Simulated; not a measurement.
# Ag2Sr, LDA with spin-orbit coupling: a self-consistent calculation at fixed positions

Program: an electronic-structure code (development build), plane waves with its own PAW datasets. The cell is a known structure type with other elements put in, at an estimated volume. It was generated, and needn't be a real material.

## Input

Lengths are in Å, energies in eV and positions fractional. Keys for the starting density, mixing and convergence are left out.

```yaml
crystal:
  lattice:
    - [4.718811, 0.0, 0.0]
    - [-2.359405, 4.086611, 0.0]
    - [0.0, 0.0, 3.704013]
  atoms:
    - { symbol: Ag, position: [0.3333, 0.6667, 0.5] }
    - { symbol: Ag, position: [0.6666, 0.3333, 0.5] }
    - { symbol: Sr, position: [0.0, 0.0, 0.0] }
kpoints:
  mp_grid: { grid: [5, 5, 5], shift: [0.0, 0.0, 0.0] }
magnetization:
  noncollinear: true
  spin_orbit: true
scf:
  occupations: { method: fermi_dirac }
hamiltonian:
  pseudopotentials: { kind: paw_fr }
  xc: lda
basis:
  ecutwfc: 420
```

## Result

- Free energy: -18366.5083 eV per cell, -6122.1694 eV per atom (its zero depends on the PAW datasets)
- Energy extrapolated to zero smearing: -18366.4904 eV per cell
- Valence electrons: 48
- k-points at the start of the run: 27
- Spin: spinor wavefunctions, with every site's spin moment under 0.01 μB

Electrons near each atom are the smooth valence density's integral over a sphere (radii in Å: Ag 1.40, Sr 1.40). The spheres may overlap, only waves up to 11 Å⁻¹ are summed, and the values aren't ionic charges.

| Atom | Electrons |
|---|---|
| Ag 1 | 18.14 |
| Ag 2 | 18.14 |
| Sr 3 | 8.06 |

Long-wave Fourier components of the smooth valence density, as the integral over the cell of the density times exp(-iG·r), in electrons:

| h k l | d, Å | Re | Im |
|---|---|---|---|
| 0 1 0 | 4.087 | -8.86 | 0.00 |
| 1 0 0 | 4.087 | -8.86 | 0.00 |
| 1 -1 0 | 4.087 | -8.86 | 0.00 |
| 0 0 1 | 3.704 | -23.1 | 0.00 |
| 0 1 1 | 2.744 | 15.9 | 0.00 |
| 0 1 -1 | 2.744 | 15.9 | 0.00 |
| 1 0 1 | 2.744 | 15.9 | 0.00 |
| 1 0 -1 | 2.744 | 15.9 | 0.00 |
| 1 -1 1 | 2.744 | 15.9 | 0.00 |
| 1 -1 -1 | 2.744 | 15.9 | 0.00 |
| 1 1 0 | 2.359 | 23.6 | 0.01 |
| 1 -2 0 | 2.359 | 23.6 | 0.01 |
| 2 -1 0 | 2.359 | 23.6 | 0.01 |
| 0 2 0 | 2.043 | -6.13 | 0.00 |

This state isn't known to be the ground state.
